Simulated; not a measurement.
# BrSmBi2O4, r2SCAN: a self-consistent calculation at fixed positions

Program: an electronic-structure code (development build), plane waves with its own PAW datasets. The cell is strained, with displaced atoms. It was generated, and needn't be a real material.

## Input

Lengths are in Å, energies in eV and positions fractional. Keys for the starting density, mixing and convergence are left out.

```yaml
crystal:
  lattice:
    - [3.877944, 0.017261, -0.000202]
    - [0.017261, 3.911482, -0.017428]
    - [-0.000476, -0.040998, 9.109937]
  atoms:
    - { symbol: Br, position: [0.973789, 0.005848, 0.501756] }
    - { symbol: Sm, position: [0.019584, 0.987898, 0.016555] }
    - { symbol: Bi, position: [0.496799, 0.508846, 0.731475] }
    - { symbol: Bi, position: [0.485029, 0.473634, 0.292717] }
    - { symbol: O, position: [0.504557, 0.029367, 0.815337] }
    - { symbol: O, position: [0.987409, 0.489514, 0.852294] }
    - { symbol: O, position: [0.493583, 0.002023, 0.159216] }
    - { symbol: O, position: [0.963539, 0.482982, 0.156491] }
kpoints:
  mp_grid: { grid: [5, 5, 2], shift: [0.5, 0.0, 0.5] }
magnetization:
  spin_polarized: false
scf:
  occupations: { method: gaussian, width: 0.0658 }
  lower_state_search: standard
hamiltonian:
  pseudopotentials: { kind: paw }
  xc: r2scan
basis:
  ecutwfc: 500
```

## Result

- Free energy: -38147.5282 eV per cell, -4768.4410 eV per atom (its zero depends on the PAW datasets)
- Energy extrapolated to zero smearing: -38147.5006 eV per cell
- Valence electrons: 77
- k-points at the start of the run: 25
- Spin: not polarised

Electrons near each atom are the smooth valence density's integral over a sphere (radii in Å: Br 1.40, Sm 1.40, Bi 1.40, O 0.95). The spheres may overlap, only waves up to 11 Å⁻¹ are summed, and the values aren't ionic charges.

| Atom | Electrons |
|---|---|
| Br 1 | 6.12 |
| Sm 2 | 13.68 |
| Bi 3 | 12.88 |
| Bi 4 | 12.62 |
| O 5 | 5.77 |
| O 6 | 5.71 |
| O 7 | 5.73 |
| O 8 | 5.71 |

Long-wave Fourier components of the smooth valence density, as its integral over the cell times exp(-iG·r), in electrons:

| h k l | d, Å | Re | Im |
|---|---|---|---|
| 0 0 1 | 9.110 | 15.2 | -0.73 |
| 0 0 2 | 4.555 | -13.1 | -0.28 |
| 0 1 0 | 3.911 | -4.54 | -2.30 |
| 1 0 0 | 3.878 | -4.84 | -0.22 |
| 0 1 -1 | 3.606 | 10.0 | 1.26 |
| 0 1 1 | 3.582 | 7.43 | -0.61 |
| 1 0 -1 | 3.568 | 11.3 | 1.04 |
| 1 0 1 | 3.568 | 10.4 | -2.55 |
| 0 0 3 | 3.037 | -3.78 | -6.03 |
| 0 1 -2 | 2.981 | 22.1 | 6.97 |
| 0 1 2 | 2.954 | 24.5 | -2.87 |
| 1 0 -2 | 2.953 | 26.6 | 2.54 |
| 1 0 2 | 2.953 | 27.6 | -3.08 |
| 1 1 0 | 2.766 | 7.62 | 0.26 |

This state isn't known to be the ground state.
